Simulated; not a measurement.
# Sb2Se2Te, a composed functional: a self-consistent calculation at fixed positions

Program: an electronic-structure code (development build), plane waves with its own PAW datasets. The cell is a known structure type with other elements put in, then strained and with its atoms displaced. It was generated, and needn't be a real material.

## Input

Lengths are in Å, energies in eV and positions fractional. Keys for the starting density, mixing and convergence are left out.

```yaml
crystal:
  lattice:
    - [1.894466, 3.60117, 0.053269]
    - [-2.00087, 3.662603, 0.085766]
    - [-0.041963, -2.229988, 9.953237]
  atoms:
    - { symbol: Sb, position: [0.391464, 0.40609, 0.182652] }
    - { symbol: Sb, position: [0.58671, 0.61218, 0.819248] }
    - { symbol: Se, position: [0.790189, 0.774009, 0.35871] }
    - { symbol: Se, position: [0.226286, 0.218453, 0.648678] }
    - { symbol: Te, position: [0.97653, 0.028182, 0.996164] }
kpoints:
  mp_grid: { grid: [5, 5, 2], shift: [0.0, 0.5, 0.5] }
magnetization:
  spin_polarized: false
scf:
  occupations: { method: fermi_dirac }
  lower_state_search: "off"
hamiltonian:
  pseudopotentials: { kind: paw }
  xc:
    exchange: { pbe: { weight: 1.0, kappa: 0.471, mu: 0.2293 } }
    correlation: lda
basis:
  ecutwfc: 420
```

## Result

- Free energy: -31121.4964 eV per cell, -6224.2993 eV per atom (its zero depends on the PAW datasets)
- Energy extrapolated to zero smearing: -31121.4881 eV per cell
- Valence electrons: 78
- k-points at the start of the run: 25
- Spin: not polarised

Electrons near each atom are the smooth valence density's integral over a sphere (radii in Å: Sb 1.40, Se 1.40, Te 1.40). The spheres may overlap, only waves up to 11 Å⁻¹ are summed, and the values aren't ionic charges.

| Atom | Electrons |
|---|---|
| Sb 1 | 12.99 |
| Sb 2 | 13.04 |
| Se 3 | 14.83 |
| Se 4 | 14.86 |
| Te 5 | 14.34 |

Long-wave Fourier components of the smooth valence density, as the integral over the cell of the density times exp(-iG·r), in electrons:

| h k l | d, Å | Re | Im |
|---|---|---|---|
| 0 0 1 | 9.993 | 7.91 | 0.73 |
| 0 0 2 | 4.997 | -9.55 | 1.12 |
| 1 1 -1 | 3.586 | 2.68 | -0.85 |
| 1 1 0 | 3.558 | -5.54 | 0.37 |
| 0 1 0 | 3.464 | -1.17 | -0.87 |
| 1 0 0 | 3.369 | -0.88 | 0.20 |
| 0 1 -1 | 3.362 | -6.31 | -3.23 |
| 0 0 3 | 3.331 | 13.1 | -0.41 |
| 1 0 -1 | 3.302 | -7.09 | 2.10 |
| 1 1 -2 | 3.219 | 6.16 | -0.93 |
| 0 1 1 | 3.191 | 8.74 | -0.46 |
| 1 1 1 | 3.158 | 47.4 | -0.96 |
| 1 0 1 | 3.093 | 8.35 | -0.42 |
| 0 1 -2 | 2.966 | 45.8 | -1.49 |

This state isn't known to be the ground state.
